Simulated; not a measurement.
# Ge2Lu2Cd2, PBE: a self-consistent calculation at fixed positions

Program: an electronic-structure code (development build), plane waves with its own PAW datasets. The cell is a known structure type with other elements put in, then strained and with its atoms displaced. It was generated, and needn't be a real material.

## Input

Lengths are in Å, energies in eV and positions fractional. Keys for the starting density, mixing and convergence are left out.

```yaml
crystal:
  lattice:
    - [4.472792, -0.032778, 0.18237]
    - [-2.264783, 4.130844, 0.010005]
    - [0.296367, 0.189881, 7.532158]
  atoms:
    - { symbol: Ge, position: [0.346301, 0.683851, 0.294205] }
    - { symbol: Ge, position: [0.67095, 0.308958, 0.775593] }
    - { symbol: Lu, position: [0.068334, 0.061315, 0.006737] }
    - { symbol: Lu, position: [0.027503, 0.036279, 0.50379] }
    - { symbol: Cd, position: [0.331595, 0.652528, 0.673676] }
    - { symbol: Cd, position: [0.689004, 0.345515, 0.189892] }
kpoints:
  mp_grid: { grid: [5, 5, 3], shift: [0.0, 0.5, 0.5] }
magnetization:
  spin_polarized: false
scf:
  occupations: { method: cold, width: 0.0646 }
  lower_state_search: "off"
hamiltonian:
  pseudopotentials: { kind: paw }
  xc: pbe
basis:
  ecutwfc: 420
```

## Result

- Free energy: -54564.8198 eV per cell, -9094.1366 eV per atom (its zero depends on the PAW datasets)
- Energy extrapolated to zero smearing: -54564.8200 eV per cell
- Valence electrons: 118
- k-points at the start of the run: 38
- Spin: not polarised

Electrons near each atom are the smooth valence density's integral over a sphere (radii in Å: Ge 1.40, Lu 1.40, Cd 1.40). The spheres may overlap, only waves up to 11 Å⁻¹ are summed, and the values aren't ionic charges.

| Atom | Electrons |
|---|---|
| Ge 1 | 12.89 |
| Ge 2 | 12.92 |
| Lu 3 | 22.80 |
| Lu 4 | 22.84 |
| Cd 5 | 18.92 |
| Cd 6 | 18.90 |

Long-wave Fourier components of the smooth valence density, as its integral over the cell times exp(-iG·r), in electrons:

| h k l | d, Å | Re | Im |
|---|---|---|---|
| 0 0 1 | 7.507 | -3.23 | -0.88 |
| 0 1 0 | 4.110 | 11.1 | -12.4 |
| 1 -1 0 | 3.950 | 10.7 | 2.30 |
| 1 0 0 | 3.893 | 11.9 | -9.97 |
| 0 0 2 | 3.753 | -1.18 | -16.4 |
| 0 1 1 | 3.685 | -2.92 | -17.3 |
| 1 0 1 | 3.598 | 7.26 | 9.63 |
| 1 -1 1 | 3.565 | -6.53 | -16.2 |
| 0 1 -1 | 3.530 | 3.82 | -17.4 |
| 1 -1 -1 | 3.430 | 6.99 | -16.3 |
| 1 0 -1 | 3.330 | -5.58 | 10.8 |
| 0 1 2 | 2.844 | 46.3 | -1.30 |
| 1 0 2 | 2.839 | 46.9 | -11.0 |
| 1 -1 2 | 2.787 | 50.9 | 4.04 |

This state isn't known to be the ground state.
